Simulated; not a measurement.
# Yb2In4P4, PBEsol: a self-consistent calculation at fixed positions

Program: an electronic-structure code (development build), plane waves with its own PAW datasets. The cell is a known structure type with other elements put in, at an estimated volume. It was generated, and needn't be a real material.

## Input

Lengths are in Å, energies in eV and positions fractional. Keys for the starting density, mixing and convergence are left out.

```yaml
crystal:
  lattice:
    - [1.974938, 3.420692, 0.0]
    - [-1.974938, 3.420692, 0.0]
    - [0.0, 0.0, 17.182854]
  atoms:
    - { symbol: Yb, position: [0.0, 0.0, 0.5] }
    - { symbol: Yb, position: [0.0, 0.0, 0.0] }
    - { symbol: In, position: [0.6667, 0.6666, 0.32753] }
    - { symbol: In, position: [0.3334, 0.3333, 0.82753] }
    - { symbol: In, position: [0.6667, 0.6666, 0.17247] }
    - { symbol: In, position: [0.3333, 0.3333, 0.67247] }
    - { symbol: P, position: [0.3333, 0.3334, 0.39116] }
    - { symbol: P, position: [0.6666, 0.6667, 0.89116] }
    - { symbol: P, position: [0.3333, 0.3334, 0.10884] }
    - { symbol: P, position: [0.6667, 0.6667, 0.60884] }
kpoints:
  mp_grid: { grid: [5, 5, 1], shift: [0.0, 0.0, 0.5] }
magnetization:
  spin_polarized: false
scf:
  occupations: { method: fermi_dirac, width: 0.1262 }
  lower_state_search: "off"
hamiltonian:
  pseudopotentials: { kind: paw }
  xc: pbesol
basis:
  ecutwfc: 420
```

## Result

- Free energy: -52420.5004 eV per cell, -5242.0500 eV per atom (its zero depends on the PAW datasets)
- Energy extrapolated to zero smearing: -52420.3797 eV per cell
- Valence electrons: 120
- k-points at the start of the run: 9
- Spin: not polarised

Electrons near each atom are the smooth valence density's integral over a sphere (radii in Å: Yb 1.40, In 1.40, P 1.39). The spheres may overlap, only waves up to 11 Å⁻¹ are summed, and the values aren't ionic charges.

| Atom | Electrons |
|---|---|
| Yb 1 | 22.05 |
| Yb 2 | 22.05 |
| In 3 | 11.65 |
| In 4 | 11.65 |
| In 5 | 11.65 |
| In 6 | 11.65 |
| P 7 | 4.66 |
| P 8 | 4.66 |
| P 9 | 4.66 |
| P 10 | 4.66 |

Long-wave Fourier components of the smooth valence density, as its integral over the cell times exp(-iG·r), in electrons:

| h k l | d, Å | Re | Im |
|---|---|---|---|
| 0 0 2 | 8.591 | 21.9 | 0.00 |
| 0 0 4 | 4.296 | 13.4 | 0.00 |
| 0 1 0 | 3.421 | 13.7 | 0.00 |
| 1 0 0 | 3.421 | 13.7 | 0.00 |
| 1 1 0 | 3.421 | 13.7 | 0.00 |
| 0 1 1 | 3.355 | 20.4 | 0.01 |
| 0 1 -1 | 3.355 | -20.4 | -0.01 |
| 1 0 1 | 3.355 | 20.4 | 0.00 |
| 1 0 -1 | 3.355 | -20.4 | 0.01 |
| 1 1 1 | 3.355 | -20.4 | 0.00 |
| 1 1 -1 | 3.355 | 20.4 | 0.01 |
| 0 1 2 | 3.178 | 42.1 | 0.00 |
| 0 1 -2 | 3.178 | 42.1 | 0.00 |
| 1 0 2 | 3.178 | 42.1 | -0.01 |

This state isn't known to be the ground state.
